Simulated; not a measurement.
# Sb2Co2, PBE with spin-orbit coupling: a self-consistent calculation at fixed positions

Program: an electronic-structure code (development build), plane waves with its own PAW datasets. The cell matches entry 1541039 of the Crystallography Open Database, at 1.023 times its volume per atom.

## Input

Lengths are in Å, energies in eV and positions fractional. Keys for the starting density, mixing and convergence are left out.

```yaml
crystal:
  lattice:
    - [3.929268, 0.0, 0.0]
    - [-1.964634, 3.402847, 0.0]
    - [0.0, 0.0, 5.210813]
  atoms:
    - { symbol: Sb, position: [0.3333, 0.6667, 0.25] }
    - { symbol: Sb, position: [0.6666, 0.3333, 0.75] }
    - { symbol: Co, position: [0.0, 0.0, 0.0] }
    - { symbol: Co, position: [0.0, 0.0, 0.5] }
kpoints:
  mp_grid: { grid: [5, 5, 4], shift: [0.0, 0.0, 0.0] }
magnetization:
  noncollinear: true
  spin_orbit: true
scf:
  occupations: { method: fermi_dirac }
hamiltonian:
  pseudopotentials: { kind: paw_fr }
  xc: pbe
basis:
  ecutwfc: 420
```

## Result

- Free energy: -23227.1603 eV per cell, -5806.7901 eV per atom (its zero depends on the PAW datasets)
- Energy extrapolated to zero smearing: -23227.1052 eV per cell
- Valence electrons: 64
- k-points at the start of the run: 27
- Spin: spinor wavefunctions, with every site's spin moment under 0.01 μB

Electrons near each atom are the smooth valence density's integral over a sphere (radii in Å: Sb 1.40, Co 1.39). The spheres may overlap, only waves up to 11 Å⁻¹ are summed, and the values aren't ionic charges.

| Atom | Electrons |
|---|---|
| Sb 1 | 13.25 |
| Sb 2 | 13.25 |
| Co 3 | 16.91 |
| Co 4 | 16.91 |

Long-wave Fourier components of the smooth valence density, as its integral over the cell times exp(-iG·r), in electrons:

| h k l | d, Å | Re | Im |
|---|---|---|---|
| 0 1 0 | 3.403 | 17.1 | 0.00 |
| 1 0 0 | 3.403 | 17.1 | 0.00 |
| 1 -1 0 | 3.403 | 17.1 | 0.00 |
| 0 1 1 | 2.849 | 14.7 | 0.00 |
| 0 1 -1 | 2.849 | -14.7 | 0.00 |
| 1 0 1 | 2.849 | -14.6 | 0.00 |
| 1 0 -1 | 2.849 | 14.6 | 0.00 |
| 1 -1 1 | 2.849 | 14.6 | 0.00 |
| 1 -1 -1 | 2.849 | -14.6 | 0.00 |
| 0 0 2 | 2.605 | 7.67 | 0.00 |
| 0 1 2 | 2.069 | 25.8 | 0.00 |
| 0 1 -2 | 2.069 | 25.8 | 0.00 |
| 1 0 2 | 2.069 | 25.8 | 0.00 |
| 1 0 -2 | 2.069 | 25.8 | 0.00 |

This state isn't known to be the ground state.
